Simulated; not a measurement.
# GeAg2Se4Ba, r2SCAN: a self-consistent calculation at fixed positions

Program: an electronic-structure code (development build), plane waves with its own PAW datasets. The cell is a known structure type with other elements put in, at an estimated volume. It was generated, and needn't be a real material.

## Input

Lengths are in Å, energies in eV and positions fractional. Keys for the starting density, mixing and convergence are left out.

```yaml
crystal:
  lattice:
    - [-3.570197, 3.570197, 4.191896]
    - [3.570197, -3.570197, 4.191896]
    - [3.570197, 3.570197, -4.191896]
  atoms:
    - { symbol: Ge, position: [0.5, 0.5, 0.0] }
    - { symbol: Ag, position: [0.75, 0.25, 0.5] }
    - { symbol: Ag, position: [0.25, 0.75, 0.5] }
    - { symbol: Se, position: [0.5323, 0.5323, 0.3766] }
    - { symbol: Se, position: [0.4677, 0.8443, 0.0] }
    - { symbol: Se, position: [0.1557, 0.1557, 0.6234] }
    - { symbol: Se, position: [0.8443, 0.4677, 0.0] }
    - { symbol: Ba, position: [0.0, 0.0, 0.0] }
kpoints:
  mp_grid: { grid: [4, 4, 4], shift: [0.0, 0.0, 0.0] }
magnetization:
  spin_polarized: false
scf:
  occupations: { method: fermi_dirac }
  lower_state_search: "off"
hamiltonian:
  pseudopotentials: { kind: paw }
  xc: r2scan
basis:
  ecutwfc: 500
```

## Result

- Free energy: -47394.4574 eV per cell, -5924.3072 eV per atom (its zero depends on the PAW datasets)
- Energy extrapolated to zero smearing: -47394.4566 eV per cell
- Valence electrons: 126
- k-points at the start of the run: 13
- Spin: not polarised

Electrons near each atom are the smooth valence density's integral over a sphere (radii in Å: Ge 1.40, Ag 1.40, Se 1.40, Ba 1.40). The spheres may overlap, only waves up to 11 Å⁻¹ are summed, and the values aren't ionic charges.

| Atom | Electrons |
|---|---|
| Ge 1 | 13.33 |
| Ag 2 | 17.98 |
| Ag 3 | 17.98 |
| Se 4 | 15.16 |
| Se 5 | 15.16 |
| Se 6 | 15.16 |
| Se 7 | 15.16 |
| Ba 8 | 7.30 |

Long-wave Fourier components of the smooth valence density, as the integral over the cell of the density times exp(-iG·r), in electrons:

| h k l | d, Å | Re | Im |
|---|---|---|---|
| 0 1 0 | 5.436 | -17.2 | 0.00 |
| 0 1 -1 | 5.436 | -17.2 | 0.00 |
| 1 0 0 | 5.436 | -17.2 | 0.00 |
| 1 0 -1 | 5.436 | -17.2 | 0.00 |
| 0 0 1 | 5.049 | -6.34 | 0.00 |
| 1 -1 0 | 5.049 | -6.34 | 0.00 |
| 1 1 -1 | 4.192 | -33.5 | 0.00 |
| 1 -1 1 | 3.570 | 8.62 | 0.00 |
| 1 -1 -1 | 3.570 | 8.62 | 0.00 |
| 0 2 -1 | 3.225 | 37.8 | 36.2 |
| 1 1 0 | 3.225 | 37.8 | -36.2 |
| 1 1 -2 | 3.225 | 37.8 | -36.2 |
| 2 0 -1 | 3.225 | 37.8 | 36.2 |
| 0 1 1 | 2.984 | 0.37 | 23.5 |

This state isn't known to be the ground state.
